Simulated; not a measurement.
# CuRb, LDA: a self-consistent calculation at fixed positions

Program: an electronic-structure code (development build), plane waves with its own PAW datasets. The cell is a known structure type with other elements put in, then strained and with its atoms displaced. It was generated, and needn't be a real material.

## Input

Lengths are in Å, energies in eV and positions fractional. Keys for the starting density, mixing and convergence are left out.

```yaml
crystal:
  lattice:
    - [-0.011755, 3.096804, 3.163333]
    - [2.974392, 0.049095, 3.102483]
    - [3.015614, 3.077175, 0.007873]
  atoms:
    - { symbol: Cu, position: [0.493947, 0.494244, 0.488879] }
    - { symbol: Rb, position: [0.02831, 0.020441, 0.9945] }
kpoints:
  mp_grid: { grid: [5, 5, 5], shift: [0.0, 0.0, 0.5] }
magnetization:
  spin_polarized: false
scf:
  occupations: { method: fermi_dirac, width: 0.1345 }
  lower_state_search: "off"
hamiltonian:
  pseudopotentials: { kind: paw }
  xc: lda
basis:
  ecutwfc: 420
```

## Result

- Free energy: -9724.7319 eV per cell, -4862.3659 eV per atom (its zero depends on the PAW datasets)
- Energy extrapolated to zero smearing: -9724.7281 eV per cell
- Valence electrons: 28
- k-points at the start of the run: 63
- Spin: not polarised

Electrons near each atom are the smooth valence density's integral over a sphere (radii in Å: Cu 1.40, Rb 1.40). The spheres may overlap, only waves up to 11 Å⁻¹ are summed, and the values aren't ionic charges.

| Atom | Electrons |
|---|---|
| Cu 1 | 18.30 |
| Rb 2 | 7.51 |

Long-wave Fourier components of the smooth valence density, as its integral over the cell times exp(-iG·r), in electrons:

| h k l | d, Å | Re | Im |
|---|---|---|---|
| 1 0 0 | 3.571 | -10.7 | -1.49 |
| 1 1 1 | 3.553 | -10.7 | -3.59 |
| 0 0 1 | 3.543 | -10.6 | -0.92 |
| 0 1 0 | 3.479 | -10.7 | -1.19 |
| 1 1 0 | 3.128 | 19.0 | -0.21 |
| 1 0 1 | 3.062 | 18.9 | 0.98 |
| 0 1 1 | 3.000 | 18.7 | 1.16 |
| 2 1 1 | 2.213 | 14.3 | 1.18 |
| 1 0 -1 | 2.184 | 14.5 | -0.88 |
| 0 1 -1 | 2.164 | 14.4 | -0.78 |
| 1 1 2 | 2.154 | 14.0 | 2.03 |
| 1 2 1 | 2.147 | 13.9 | 1.29 |
| 1 -1 0 | 2.132 | 14.2 | -0.09 |
| 2 1 0 | 1.894 | -9.47 | -1.95 |

This state isn't known to be the ground state.
